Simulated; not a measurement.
# Os3, PBE: a self-consistent calculation at fixed positions

Program: an electronic-structure code (development build), plane waves with its own PAW datasets. The system is an isolated atom, molecule or cluster in a periodic box.

## Input

Lengths are in Å, energies in eV and positions fractional. Keys for the starting density, mixing and convergence are left out.

```yaml
crystal:
  lattice:
    - [11.093949, 0.0, 0.0]
    - [0.0, 11.093949, 0.0]
    - [0.0, 0.0, 11.093949]
  atoms:
    - { symbol: Os, position: [0.5, 0.5, 0.5] }
    - { symbol: Os, position: [0.5, 0.642507745, 0.642507745] }
    - { symbol: Os, position: [0.642507745, 0.642507745, 0.5] }
kpoints:
  mp_grid: { grid: [1, 1, 1], shift: [0.0, 0.0, 0.0] }
magnetization:
  spin_polarized: false
scf:
  occupations: { method: fermi_dirac }
  lower_state_search: "off"
hamiltonian:
  pseudopotentials: { kind: paw }
  xc: pbe
total_charge: 1
basis:
  ecutwfc: 420
```

## Result

- Free energy: -34132.8906 eV per cell, -11377.6302 eV per atom (its zero depends on the PAW datasets)
- Energy extrapolated to zero smearing: -34132.6658 eV per cell
- Valence electrons: 47
- k-points at the start of the run: 1
- Spin: not polarised

Electrons near each atom are the smooth valence density's integral over a sphere (radii in Å: Os 1.40). The spheres may overlap, only waves up to 11 Å⁻¹ are summed, and the values aren't ionic charges.

| Atom | Electrons |
|---|---|
| Os 1 | 14.95 |
| Os 2 | 14.95 |
| Os 3 | 14.95 |

Long-wave Fourier components of the smooth valence density, as its integral over the cell times exp(-iG·r), in electrons:

| h k l | d, Å | Re | Im |
|---|---|---|---|
| 0 0 1 | 11.094 | -39.5 | 11.8 |
| 0 1 0 | 11.094 | -33.9 | 23.4 |
| 1 0 0 | 11.094 | -39.5 | 11.8 |
| 0 1 1 | 7.845 | 20.5 | -25.6 |
| 0 1 -1 | 7.845 | 37.7 | -11.3 |
| 1 0 1 | 7.845 | 32.3 | -22.4 |
| 1 0 -1 | 7.845 | 32.7 | 0.00 |
| 1 1 0 | 7.845 | 20.5 | -25.6 |
| 1 -1 0 | 7.845 | 37.7 | 11.3 |
| 1 1 1 | 6.405 | -8.21 | 27.2 |
| 1 1 -1 | 6.405 | -24.8 | 13.9 |
| 1 -1 1 | 6.405 | -40.9 | 0.00 |
| 1 -1 -1 | 6.405 | -24.8 | -13.9 |
| 0 0 2 | 5.547 | 23.7 | -13.3 |

This state isn't known to be the ground state.
